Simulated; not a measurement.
# B2Co3Hf, r2SCAN: a self-consistent calculation at fixed positions

Program: an electronic-structure code (development build), plane waves with its own PAW datasets. The cell matches entry 1511014 of the Crystallography Open Database, at 1.039 times its volume per atom.

## Input

Lengths are in Å, energies in eV and positions fractional. Keys for the starting density, mixing and convergence are left out.

```yaml
crystal:
  lattice:
    - [4.90194718, 0.0, 0.0]
    - [-2.45097359, 4.2452078, 0.0]
    - [0.0, 0.0, 3.07485778]
  atoms:
    - { symbol: B, position: [0.3333, 0.6667, 0.0] }
    - { symbol: B, position: [0.6666, 0.3333, 0.0] }
    - { symbol: Co, position: [0.5, 0.0, 0.5] }
    - { symbol: Co, position: [0.5, 0.5, 0.5] }
    - { symbol: Co, position: [0.0, 0.5, 0.5] }
    - { symbol: Hf, position: [0.0, 0.0, 0.0] }
kpoints:
  mp_grid: { grid: [4, 4, 6], shift: [0.0, 0.0, 0.0] }
magnetization:
  spin_polarized: false
scf:
  occupations: { method: fermi_dirac }
  lower_state_search: "off"
hamiltonian:
  pseudopotentials: { kind: paw }
  xc: r2scan
basis:
  ecutwfc: 500
```

## Result

- Free energy: -31443.6252 eV per cell, -5240.6042 eV per atom (its zero depends on the PAW datasets)
- Energy extrapolated to zero smearing: -31443.5864 eV per cell
- Valence electrons: 83
- k-points at the start of the run: 28
- Spin: not polarised

Electrons near each atom are the smooth valence density's integral over a sphere (radii in Å: B 1.15, Co 1.39, Hf 1.40). The spheres may overlap, only waves up to 11 Å⁻¹ are summed, and the values aren't ionic charges.

| Atom | Electrons |
|---|---|
| B 1 | 3.06 |
| B 2 | 3.06 |
| Co 3 | 17.48 |
| Co 4 | 17.48 |
| Co 5 | 17.48 |
| Hf 6 | 23.79 |

Long-wave Fourier components of the smooth valence density, as its integral over the cell times exp(-iG·r), in electrons:

| h k l | d, Å | Re | Im |
|---|---|---|---|
| 1 0 0 | 4.245 | 4.26 | 0.00 |
| 1 -1 0 | 4.245 | 4.26 | 0.00 |
| 0 1 0 | 4.245 | 4.26 | 0.00 |
| 0 0 1 | 3.075 | -18.0 | 0.00 |
| 1 0 1 | 2.490 | 25.4 | 0.00 |
| 1 0 -1 | 2.490 | 25.4 | 0.00 |
| 1 -1 1 | 2.490 | 25.4 | 0.00 |
| 1 -1 -1 | 2.490 | 25.4 | 0.00 |
| 0 1 1 | 2.490 | 25.4 | 0.00 |
| 0 1 -1 | 2.490 | 25.4 | 0.00 |
| 2 -1 0 | 2.451 | 5.42 | 0.00 |
| 1 1 0 | 2.451 | 5.42 | 0.00 |
| 1 -2 0 | 2.451 | 5.42 | 0.00 |
| 2 0 0 | 2.123 | 42.4 | 0.00 |

This state isn't known to be the ground state.
